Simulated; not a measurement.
# F2S2Pr2, HSE06: a self-consistent calculation at fixed positions

Program: an electronic-structure code (development build), plane waves with its own PAW datasets. The cell matches entry 1532164 of the Crystallography Open Database, at 0.975 times its volume per atom.

## Input

Lengths are in Å, energies in eV and positions fractional. Keys for the starting density, mixing and convergence are left out.

```yaml
crystal:
  lattice:
    - [3.929274, 0.0, 0.0]
    - [0.0, 3.929274, 0.0]
    - [0.0, 0.0, 6.868867]
  atoms:
    - { symbol: F, position: [0.75, 0.25, 0.0] }
    - { symbol: F, position: [0.25, 0.75, 0.0] }
    - { symbol: S, position: [0.25, 0.25, 0.6496] }
    - { symbol: S, position: [0.75, 0.75, 0.3504] }
    - { symbol: Pr, position: [0.25, 0.25, 0.23031], spin: 2.0 }
    - { symbol: Pr, position: [0.75, 0.75, 0.76969], spin: 2.0 }
kpoints:
  mp_grid: { grid: [3, 3, 2], shift: [0, 0, 0] }
magnetization:
  spin_polarized: true
scf:
  occupations: { method: cold, width: 0.0298 }
hamiltonian:
  pseudopotentials: { kind: paw }
  xc: hse06
basis:
  ecutwfc: 420
```

## Result

The hybrid ran on the mesh above. Its free energy and density were then corrected to a 5×5×3 mesh, by adding the change that a PBE run showed between the two meshes.

- Free energy: -17310.5070 eV per cell, -2885.0845 eV per atom (its zero depends on the PAW datasets)
- Valence electrons: 52
- k-points at the start of the run: 6
- Spin: collinear
- Total spin moment of the cell: about 4.0 μB

Electrons near each atom are the smooth valence density's integral over a sphere (radii in Å: F 0.96, S 1.32, Pr 1.40). The spheres may overlap, only waves up to 11 Å⁻¹ are summed, and the values aren't ionic charges. The spin moments are the program's own, from other spheres that don't overlap.

| Atom | Electrons | Spin moment, μB |
|---|---|---|
| F 1 | 6.77 | 0.00 |
| F 2 | 6.77 | 0.00 |
| S 3 | 5.47 | -0.03 |
| S 4 | 5.47 | -0.03 |
| Pr 5 | 10.27 | 1.94 |
| Pr 6 | 10.27 | 1.94 |

Long-wave Fourier components of the smooth valence density, as its integral over the cell times exp(-iG·r), in electrons:

| h k l | d, Å | Re | Im |
|---|---|---|---|
| 0 0 1 | 6.869 | 9.81 | 0.00 |
| 0 0 2 | 3.434 | -3.16 | 0.00 |
| 0 1 1 | 3.411 | -7.64 | 0.00 |
| 0 1 -1 | 3.411 | 7.64 | 0.00 |
| 1 0 1 | 3.411 | -7.64 | 0.00 |
| 1 0 -1 | 3.411 | 7.64 | 0.00 |
| 1 1 0 | 2.778 | -4.08 | 0.00 |
| 1 -1 0 | 2.778 | 4.08 | 0.00 |
| 0 1 2 | 2.586 | -5.91 | 0.00 |
| 0 1 -2 | 2.586 | 5.91 | 0.00 |
| 1 0 2 | 2.586 | -5.91 | 0.00 |
| 1 0 -2 | 2.586 | 5.91 | 0.00 |
| 1 1 1 | 2.576 | 11.3 | 0.00 |
| 1 1 -1 | 2.576 | 11.3 | 0.00 |

This state isn't known to be the ground state. A hybrid can settle in a wrong state on a partly filled d or f shell, so these values are doubtful.
